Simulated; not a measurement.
# PbKP2S7, r2SCAN: a self-consistent calculation at fixed positions

Program: an electronic-structure code (development build), plane waves with its own PAW datasets. The cell is a known structure type with other elements put in, at an estimated volume. It was generated, and needn't be a real material.

## Input

Lengths are in Å, energies in eV and positions fractional. Keys for the starting density, mixing and convergence are left out.

```yaml
crystal:
  lattice:
    - [4.353205, 4.900359, 0.0]
    - [4.353205, -4.900359, 0.0]
    - [0.895161, 0.0, -6.384793]
  atoms:
    - { symbol: Pb, position: [0.5, 0.5, 0.0] }
    - { symbol: K, position: [0.0962, 0.9038, 0.5] }
    - { symbol: P, position: [0.0484, 0.3548, 0.9204] }
    - { symbol: P, position: [0.6452, 0.9516, 0.0796] }
    - { symbol: S, position: [0.8191, 0.4725, 0.769] }
    - { symbol: S, position: [0.5275, 0.1809, 0.231] }
    - { symbol: S, position: [0.5124, 0.8556, 0.8219] }
    - { symbol: S, position: [0.1444, 0.4876, 0.1781] }
    - { symbol: S, position: [0.3128, 0.3676, 0.7164] }
    - { symbol: S, position: [0.6324, 0.6872, 0.2836] }
    - { symbol: S, position: [0.9772, 0.0228, 0.0] }
kpoints:
  mp_grid: { grid: [3, 3, 3], shift: [0.0, 0.0, 0.0] }
magnetization:
  spin_polarized: false
scf:
  occupations: { method: fermi_dirac }
  lower_state_search: "off"
hamiltonian:
  pseudopotentials: { kind: paw }
  xc: r2scan
basis:
  ecutwfc: 500
```

## Result

- Free energy: -21325.6791 eV per cell, -1938.6981 eV per atom (its zero depends on the PAW datasets)
- Energy extrapolated to zero smearing: -21325.6143 eV per cell
- Valence electrons: 75
- k-points at the start of the run: 10
- Spin: not polarised

Electrons near each atom are the smooth valence density's integral over a sphere (radii in Å: Pb 1.40, K 1.40, P 1.39, S 1.32). The spheres may overlap, only waves up to 11 Å⁻¹ are summed, and the values aren't ionic charges.

| Atom | Electrons |
|---|---|
| Pb 1 | 12.40 |
| K 2 | 7.78 |
| P 3 | 5.39 |
| P 4 | 5.39 |
| S 5 | 5.50 |
| S 6 | 5.50 |
| S 7 | 5.49 |
| S 8 | 5.49 |
| S 9 | 5.50 |
| S 10 | 5.50 |
| S 11 | 5.43 |

Long-wave Fourier components of the smooth valence density, as its integral over the cell times exp(-iG·r), in electrons:

| h k l | d, Å | Re | Im |
|---|---|---|---|
| 0 1 0 | 6.473 | -9.43 | 0.77 |
| 1 0 0 | 6.473 | -9.43 | -0.77 |
| 0 0 1 | 6.385 | 19.4 | 0.00 |
| 1 -1 0 | 4.900 | 13.3 | 3.95 |
| 0 1 1 | 4.803 | -8.83 | -8.45 |
| 1 0 1 | 4.803 | -8.83 | 8.45 |
| 0 1 -1 | 4.326 | -12.5 | -1.75 |
| 1 0 -1 | 4.326 | -12.5 | 1.75 |
| 1 1 0 | 4.311 | 4.51 | 0.00 |
| 1 -1 1 | 3.887 | 5.44 | 12.2 |
| 1 -1 -1 | 3.887 | 5.44 | 12.2 |
| 1 1 1 | 3.828 | 8.11 | 0.00 |
| 1 1 -1 | 3.363 | -3.94 | 0.00 |
| 0 2 0 | 3.237 | 14.4 | 9.92 |

This state isn't known to be the ground state.
